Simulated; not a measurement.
# O6TaYK2, PBE: a self-consistent calculation at fixed positions

Program: an electronic-structure code (development build), plane waves with its own PAW datasets. The cell is a known structure type with other elements put in, then strained and with its atoms displaced. It was generated, and needn't be a real material.

## Input

Lengths are in Å, energies in eV and positions fractional. Keys for the starting density, mixing and convergence are left out.

```yaml
crystal:
  lattice:
    - [-0.08898, 5.938779, -0.01678]
    - [5.996736, -0.08898, -0.014902]
    - [2.964446, 2.9368, -4.181535]
  atoms:
    - { symbol: O, position: [0.274349, 0.254479, 0.987097] }
    - { symbol: O, position: [0.242969, 0.720185, 0.994108] }
    - { symbol: O, position: [0.703491, 0.749833, 0.016418] }
    - { symbol: O, position: [0.775819, 0.284523, 0.986701] }
    - { symbol: Ta, position: [0.52221, 0.502973, 0.001999] }
    - { symbol: O, position: [0.255694, 0.253525, 0.465716] }
    - { symbol: O, position: [0.731891, 0.726262, 0.542501] }
    - { symbol: "Y", position: [0.977413, 0.999735, 0.997607] }
    - { symbol: K, position: [0.741325, 0.246751, 0.50682] }
    - { symbol: K, position: [0.247112, 0.751975, 0.50436] }
kpoints:
  mp_grid: { grid: [4, 4, 4], shift: [0.0, 0.0, 0.5] }
magnetization:
  spin_polarized: false
scf:
  occupations: { method: fermi_dirac }
  lower_state_search: "off"
hamiltonian:
  pseudopotentials: { kind: paw }
  xc: pbe
basis:
  ecutwfc: 420
```

## Result

- Free energy: -20269.0425 eV per cell, -2026.9042 eV per atom (its zero depends on the PAW datasets)
- Energy extrapolated to zero smearing: -20268.9044 eV per cell
- Valence electrons: 78
- k-points at the start of the run: 32
- Spin: not polarised

Electrons near each atom are the smooth valence density's integral over a sphere (radii in Å: O 0.95, Ta 1.40, Y 1.40, K 1.40). The spheres may overlap, only waves up to 11 Å⁻¹ are summed, and the values aren't ionic charges.

| Atom | Electrons |
|---|---|
| O 1 | 5.55 |
| O 2 | 5.53 |
| O 3 | 5.79 |
| O 4 | 5.68 |
| Ta 5 | 11.97 |
| O 6 | 5.68 |
| O 7 | 5.68 |
| Y 8 | 9.23 |
| K 9 | 7.87 |
| K 10 | 7.87 |

Long-wave Fourier components of the smooth valence density, as its integral over the cell times exp(-iG·r), in electrons:

| h k l | d, Å | Re | Im |
|---|---|---|---|
| 0 1 1 | 4.878 | -4.53 | 0.25 |
| 0 1 0 | 4.854 | -4.68 | 0.15 |
| 1 0 1 | 4.848 | -3.81 | 2.60 |
| 1 0 0 | 4.822 | -3.92 | 2.17 |
| 1 -1 0 | 4.283 | 13.3 | 0.62 |
| 0 0 1 | 4.166 | 13.6 | 1.24 |
| 1 1 1 | 4.157 | 12.8 | -0.23 |
| 0 2 1 | 2.997 | 13.4 | 0.52 |
| 1 -1 1 | 2.987 | 12.9 | 0.88 |
| 1 -1 -1 | 2.985 | 12.5 | 2.39 |
| 2 0 1 | 2.968 | 12.9 | -0.04 |
| 1 1 2 | 2.954 | 12.5 | -0.91 |
| 1 1 0 | 2.931 | 12.2 | -1.90 |
| 1 -2 -1 | 2.577 | 2.40 | 1.02 |

This state isn't known to be the ground state.
